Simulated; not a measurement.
# O4BeS, PBE: a self-consistent calculation at fixed positions

Program: an electronic-structure code (development build), plane waves with its own PAW datasets. The cell is a crystal's, with a point defect. It was generated, and needn't be a real material. It carries a charge of +1 e.

## Input

Lengths are in Å, energies in eV and positions fractional. Keys for the starting density, mixing and convergence are left out.

```yaml
crystal:
  lattice:
    - [-0.013701, 4.553032, -0.013536]
    - [4.57068, -0.013701, -0.002255]
    - [2.280222, 2.280066, -3.490749]
  atoms:
    - { symbol: O, position: [0.015222, 0.967399, 0.956169] }
    - { symbol: Be, position: [0.750452, 0.241178, 0.526945] }
    - { symbol: O, position: [0.410877, 0.062395, 0.728259] }
    - { symbol: O, position: [0.976768, 0.097109, 0.270003] }
    - { symbol: O, position: [0.963399, 0.244694, 0.731895] }
    - { symbol: S, position: [0.790976, 0.652646, 0.239228] }
kpoints:
  mp_grid: { grid: [5, 5, 5], shift: [0.5, 0.0, 0.5] }
magnetization:
  spin_polarized: false
scf:
  occupations: { method: fermi_dirac }
  lower_state_search: "off"
hamiltonian:
  pseudopotentials: { kind: paw }
  xc: pbe
total_charge: 1
basis:
  ecutwfc: 420
```

## Result

- Free energy: -3248.6153 eV per cell, -541.4359 eV per atom (its zero depends on the PAW datasets)
- Energy extrapolated to zero smearing: -3248.5429 eV per cell
- Valence electrons: 31
- k-points at the start of the run: 63
- Spin: not polarised

Electrons near each atom are the smooth valence density's integral over a sphere (radii in Å: O 0.95, Be 1.31, S 1.32). The spheres may overlap, only waves up to 11 Å⁻¹ are summed, and the values aren't ionic charges.

| Atom | Electrons |
|---|---|
| O 1 | 6.39 |
| Be 2 | 5.91 |
| O 3 | 5.70 |
| O 4 | 5.40 |
| O 5 | 5.79 |
| S 6 | 7.17 |

Long-wave Fourier components of the smooth valence density, as the integral over the cell of the density times exp(-iG·r), in electrons:

| h k l | d, Å | Re | Im |
|---|---|---|---|
| 0 1 1 | 3.823 | 9.48 | 6.93 |
| 1 0 1 | 3.821 | 9.18 | -4.80 |
| 0 1 0 | 3.820 | 11.3 | -6.78 |
| 1 0 0 | 3.801 | 10.7 | 2.85 |
| 0 0 1 | 3.483 | 1.84 | 2.84 |
| 1 -1 0 | 3.235 | 4.75 | 0.53 |
| 1 1 1 | 3.216 | 5.09 | -2.30 |
| 1 -1 1 | 2.375 | 4.46 | -6.95 |
| 1 1 2 | 2.369 | 3.25 | 9.80 |
| 1 -1 -1 | 2.366 | 2.61 | 4.27 |
| 1 1 0 | 2.357 | 2.68 | -5.62 |
| 0 2 1 | 2.285 | 0.75 | 1.05 |
| 2 0 1 | 2.276 | -0.41 | 2.11 |
| 1 0 2 | 2.073 | -1.23 | 1.60 |

This state isn't known to be the ground state.
